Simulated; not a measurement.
# Cd2NC5H3, PBEsol: a self-consistent calculation at fixed positions

Program: an electronic-structure code (development build), plane waves with its own PAW datasets. The cell is a known structure type with other elements put in, at an estimated volume. It was generated, and needn't be a real material.

## Input

Lengths are in Å, energies in eV and positions fractional. Keys for the starting density, mixing and convergence are left out.

```yaml
crystal:
  lattice:
    - [-3.075593, 0.0, 2.800757]
    - [3.075593, 0.0, 2.800757]
    - [0.0, 7.689549, 2.800757]
  atoms:
    - { symbol: Cd, position: [0.02609, 0.02609, 0.65822] }
    - { symbol: Cd, position: [0.68431, 0.68431, 0.34178] }
    - { symbol: "N", position: [0.7865, 0.7865, 0.0] }
    - { symbol: C, position: [0.7396, 0.7396, 0.8684] }
    - { symbol: C, position: [0.608, 0.608, 0.1316] }
    - { symbol: C, position: [0.5213, 0.5213, 0.858] }
    - { symbol: C, position: [0.3793, 0.3793, 0.142] }
    - { symbol: H, position: [0.493913, 0.493913, 0.747531] }
    - { symbol: H, position: [0.241444, 0.241444, 0.252469] }
    - { symbol: C, position: [0.342, 0.342, 0.0] }
    - { symbol: H, position: [0.169305, 0.169305, 0.0] }
kpoints:
  mp_grid: { grid: [5, 5, 3], shift: [0.0, 0.0, 0.0] }
magnetization:
  spin_polarized: false
scf:
  occupations: { method: fermi_dirac, width: 0.0173 }
  lower_state_search: "off"
hamiltonian:
  pseudopotentials: { kind: paw }
  xc: pbesol
basis:
  ecutwfc: 420
```

## Result

- Free energy: -18015.6401 eV per cell, -1637.7855 eV per atom (its zero depends on the PAW datasets)
- Energy extrapolated to zero smearing: -18015.6392 eV per cell
- Valence electrons: 68
- k-points at the start of the run: 24
- Spin: not polarised

Electrons near each atom are the smooth valence density's integral over a sphere (radii in Å: Cd 1.40, N 1.02, C 1.06, H 0.66). The spheres may overlap, only waves up to 11 Å⁻¹ are summed, and the values aren't ionic charges.

| Atom | Electrons |
|---|---|
| Cd 1 | 18.94 |
| Cd 2 | 18.94 |
| N 3 | 6.11 |
| C 4 | 5.58 |
| C 5 | 5.58 |
| C 6 | 5.47 |
| C 7 | 5.47 |
| H 8 | 1.04 |
| H 9 | 1.04 |
| C 10 | 5.48 |
| H 11 | 1.05 |

Long-wave Fourier components of the smooth valence density, as its integral over the cell times exp(-iG·r), in electrons:

| h k l | d, Å | Re | Im |
|---|---|---|---|
| 0 0 1 | 7.689 | -1.49 | 0.00 |
| 0 1 0 | 3.999 | 0.57 | 14.9 |
| 0 1 1 | 3.999 | 0.57 | 14.9 |
| 1 0 0 | 3.999 | 0.57 | 14.9 |
| 1 0 1 | 3.999 | 0.57 | 14.9 |
| 0 0 2 | 3.845 | -8.10 | 0.00 |
| 0 1 2 | 3.222 | -18.5 | -19.7 |
| 0 1 -1 | 3.222 | -18.5 | -19.7 |
| 1 0 2 | 3.222 | -18.5 | -19.7 |
| 1 0 -1 | 3.222 | -18.5 | -19.7 |
| 1 -1 0 | 3.076 | 45.0 | 0.00 |
| 1 -1 1 | 2.856 | -2.00 | 0.00 |
| 1 -1 -1 | 2.856 | -2.00 | 0.00 |
| 1 1 1 | 2.801 | -9.40 | 28.1 |

This state isn't known to be the ground state.
